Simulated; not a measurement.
# VRh2Sn, a composed functional: a self-consistent calculation at fixed positions

Program: an electronic-structure code (development build), plane waves with its own PAW datasets. The cell is strained, with displaced atoms. It was generated, and needn't be a real material.

## Input

Lengths are in Å, energies in eV and positions fractional. Keys for the starting density, mixing and convergence are left out.

```yaml
crystal:
  lattice:
    - [2.6e-05, 3.153205, 3.153163]
    - [3.155461, -0.00029, 3.153479]
    - [3.155787, 3.153847, -0.000616]
  atoms:
    - { symbol: V, position: [0.53195, 0.48188, 0.5547], spin: 2.0 }
    - { symbol: Rh, position: [0.234901, 0.291512, 0.340281], spin: 1.0 }
    - { symbol: Rh, position: [0.842114, 0.730139, 0.690028], spin: 1.0 }
    - { symbol: Sn, position: [0.00798, 0.054888, 0.975696] }
kpoints:
  mp_grid: { grid: [5, 5, 5], shift: [0, 0, 0] }
magnetization:
  spin_polarized: true
scf:
  occupations: { method: fermi_dirac, width: 0.0151 }
hamiltonian:
  pseudopotentials: { kind: paw }
  xc:
    exchange: pbe
    correlation: pbe
    exx: { coeff: 0.151, omega: 0.251 }
basis:
  ecutwfc: 420
```

## Result

- Free energy: -21746.5441 eV per cell, -5436.6360 eV per atom (its zero depends on the PAW datasets)
- Energy extrapolated to zero smearing: -21746.5437 eV per cell
- Valence electrons: 61
- k-points at the start of the run: 63
- Spin: collinear
- Total spin moment of the cell: about 1.5 μB

Electrons near each atom are the smooth valence density's integral over a sphere (radii in Å: V 1.40, Rh 1.40, Sn 1.40). The spheres may overlap, only waves up to 11 Å⁻¹ are summed, and the values aren't ionic charges. The spin moments are the program's own, from other spheres that don't overlap.

| Atom | Electrons | Spin moment, μB |
|---|---|---|
| V 1 | 12.19 | 1.42 |
| Rh 2 | 16.65 | -0.04 |
| Rh 3 | 16.60 | -0.06 |
| Sn 4 | 12.70 | -0.01 |

Long-wave Fourier components of the smooth valence density, as its integral over the cell times exp(-iG·r), in electrons:

| h k l | d, Å | Re | Im |
|---|---|---|---|
| 0 0 1 | 3.643 | -10.8 | 5.70 |
| 0 1 0 | 3.642 | -5.20 | -3.95 |
| 1 1 1 | 3.642 | 8.00 | -1.50 |
| 1 0 0 | 3.642 | 8.21 | -0.58 |
| 0 1 1 | 3.156 | -0.64 | -0.72 |
| 1 0 1 | 3.154 | -5.14 | 3.78 |
| 1 1 0 | 3.154 | -4.69 | 2.73 |
| 1 1 2 | 2.231 | 20.0 | -10.2 |
| 1 0 -1 | 2.231 | 22.8 | -1.85 |
| 1 2 1 | 2.231 | 23.1 | -11.5 |
| 1 -1 0 | 2.231 | 25.0 | -2.56 |
| 0 1 -1 | 2.230 | 26.0 | 0.47 |
| 2 1 1 | 2.230 | 23.3 | -14.9 |
| 0 1 2 | 1.903 | 11.2 | -0.19 |

This state isn't known to be the ground state.
